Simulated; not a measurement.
# S4Br4Sb4, PBE: a self-consistent calculation at fixed positions

Program: an electronic-structure code (development build), plane waves with its own PAW datasets. The cell is a slab in vacuum. It was generated, and needn't be a real material.

## Input

Lengths are in Å, energies in eV and positions fractional. Keys for the starting density, mixing and convergence are left out.

```yaml
crystal:
  lattice:
    - [8.248532, 0.0, 0.0]
    - [0.2178, 9.838249, 0.0]
    - [0.0, 0.0, 12.526537]
  atoms:
    - { symbol: S, position: [0.823824, 0.089005, 0.238089] }
    - { symbol: S, position: [0.161858, 0.934727, 0.082647] }
    - { symbol: S, position: [0.344497, 0.438098, 0.244609] }
    - { symbol: S, position: [0.681773, 0.581747, 0.074483] }
    - { symbol: Br, position: [0.514086, 0.84463, 0.207919] }
    - { symbol: Br, position: [0.471954, 0.158487, 0.083146] }
    - { symbol: Br, position: [0.023902, 0.660057, 0.232614] }
    - { symbol: Br, position: [0.989333, 0.324546, 0.074725] }
    - { symbol: Sb, position: [0.133075, 0.13387, 0.206349] }
    - { symbol: Sb, position: [0.865501, 0.883173, 0.080858] }
    - { symbol: Sb, position: [0.620958, 0.369551, 0.212814] }
    - { symbol: Sb, position: [0.39116, 0.649371, 0.097527] }
kpoints:
  mp_grid: { grid: [3, 2, 1], shift: [0.5, 0.0, 0.0] }
magnetization:
  spin_polarized: false
scf:
  occupations: { method: fermi_dirac }
  lower_state_search: "off"
hamiltonian:
  pseudopotentials: { kind: paw }
  xc: pbe
basis:
  ecutwfc: 420
```

## Result

- Free energy: -40680.2633 eV per cell, -3390.0219 eV per atom (its zero depends on the PAW datasets)
- Energy extrapolated to zero smearing: -40680.2593 eV per cell
- Valence electrons: 112
- k-points at the start of the run: 4
- Spin: not polarised

Electrons near each atom are the smooth valence density's integral over a sphere (radii in Å: S 1.32, Br 1.40, Sb 1.40). The spheres may overlap, only waves up to 11 Å⁻¹ are summed, and the values aren't ionic charges.

| Atom | Electrons |
|---|---|
| S 1 | 5.10 |
| S 2 | 5.25 |
| S 3 | 5.20 |
| S 4 | 5.17 |
| Br 5 | 6.03 |
| Br 6 | 5.97 |
| Br 7 | 5.93 |
| Br 8 | 5.98 |
| Sb 9 | 12.84 |
| Sb 10 | 12.74 |
| Sb 11 | 12.83 |
| Sb 12 | 12.85 |

Long-wave Fourier components of the smooth valence density, as its integral over the cell times exp(-iG·r), in electrons:

| h k l | d, Å | Re | Im |
|---|---|---|---|
| 0 0 1 | 12.527 | 56.4 | -79.4 |
| 0 1 0 | 9.838 | 2.39 | -0.53 |
| 1 0 0 | 8.246 | -2.12 | 0.47 |
| 0 1 1 | 7.737 | -2.26 | 7.50 |
| 0 1 -1 | 7.737 | 9.65 | 8.17 |
| 1 0 1 | 6.888 | -1.73 | 3.87 |
| 1 0 -1 | 6.888 | 0.26 | -1.28 |
| 1 1 0 | 6.390 | 20.5 | -2.96 |
| 0 0 2 | 6.263 | -20.0 | -58.5 |
| 1 -1 0 | 6.252 | 21.4 | 1.60 |
| 1 1 1 | 5.692 | 6.81 | -19.0 |
| 1 1 -1 | 5.692 | 11.7 | 13.1 |
| 1 -1 1 | 5.594 | 11.9 | -11.7 |
| 1 -1 -1 | 5.594 | 12.4 | 17.3 |

This state isn't known to be the ground state.
